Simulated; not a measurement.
# W2O4, PBE: a self-consistent calculation at fixed positions

Program: an electronic-structure code (development build), plane waves with its own PAW datasets. The cell is a known structure type with other elements put in, at an estimated volume. It was generated, and needn't be a real material.

## Input

Lengths are in Å, energies in eV and positions fractional. Keys for the starting density, mixing and convergence are left out.

```yaml
crystal:
  lattice:
    - [4.63167052, 0.0, 0.0]
    - [0.0, 4.63167052, 0.0]
    - [0.0, 0.0, 3.04463638]
  atoms:
    - { symbol: W, position: [0.0, 0.0, 0.0], spin: 2.0 }
    - { symbol: W, position: [0.5, 0.5, 0.5], spin: 2.0 }
    - { symbol: O, position: [0.304, 0.304, 0.0] }
    - { symbol: O, position: [0.696, 0.696, 0.0] }
    - { symbol: O, position: [0.804, 0.196, 0.5] }
    - { symbol: O, position: [0.196, 0.804, 0.5] }
kpoints:
  mp_grid: { grid: [4, 4, 6], shift: [0.5, 0.5, 0.5] }
magnetization:
  spin_polarized: true
scf:
  occupations: { method: fermi_dirac }
hamiltonian:
  pseudopotentials: { kind: paw }
  xc: pbe
basis:
  ecutwfc: 420
```

## Result

- Free energy: -23039.1847 eV per cell, -3839.8641 eV per atom (its zero depends on the PAW datasets)
- Energy extrapolated to zero smearing: -23039.1164 eV per cell
- Valence electrons: 52
- k-points at the start of the run: 9
- Spin: collinear, with every site's spin moment under 0.01 μB

Electrons near each atom are the smooth valence density's integral over a sphere (radii in Å: W 1.40, O 0.95). The spheres may overlap, only waves up to 11 Å⁻¹ are summed, and the values aren't ionic charges.

| Atom | Electrons |
|---|---|
| W 1 | 13.17 |
| W 2 | 13.17 |
| O 3 | 5.86 |
| O 4 | 5.86 |
| O 5 | 5.86 |
| O 6 | 5.86 |

Long-wave Fourier components of the smooth valence density, as its integral over the cell times exp(-iG·r), in electrons:

| h k l | d, Å | Re | Im |
|---|---|---|---|
| 1 1 0 | 3.275 | 17.8 | 0.00 |
| 1 -1 0 | 3.275 | 17.8 | 0.00 |
| 0 1 1 | 2.544 | 6.67 | 0.00 |
| 0 1 -1 | 2.544 | 6.67 | 0.00 |
| 1 0 1 | 2.544 | 6.67 | 0.00 |
| 1 0 -1 | 2.544 | 6.67 | 0.00 |
| 0 2 0 | 2.316 | -0.92 | 0.00 |
| 2 0 0 | 2.316 | -0.92 | 0.00 |
| 1 1 1 | 2.230 | -12.3 | 0.00 |
| 1 1 -1 | 2.230 | -12.3 | 0.00 |
| 1 -1 1 | 2.230 | 12.3 | 0.00 |
| 1 -1 -1 | 2.230 | 12.3 | 0.00 |
| 1 2 0 | 2.071 | 7.60 | 0.00 |
| 1 -2 0 | 2.071 | -7.60 | 0.00 |

This state isn't known to be the ground state.
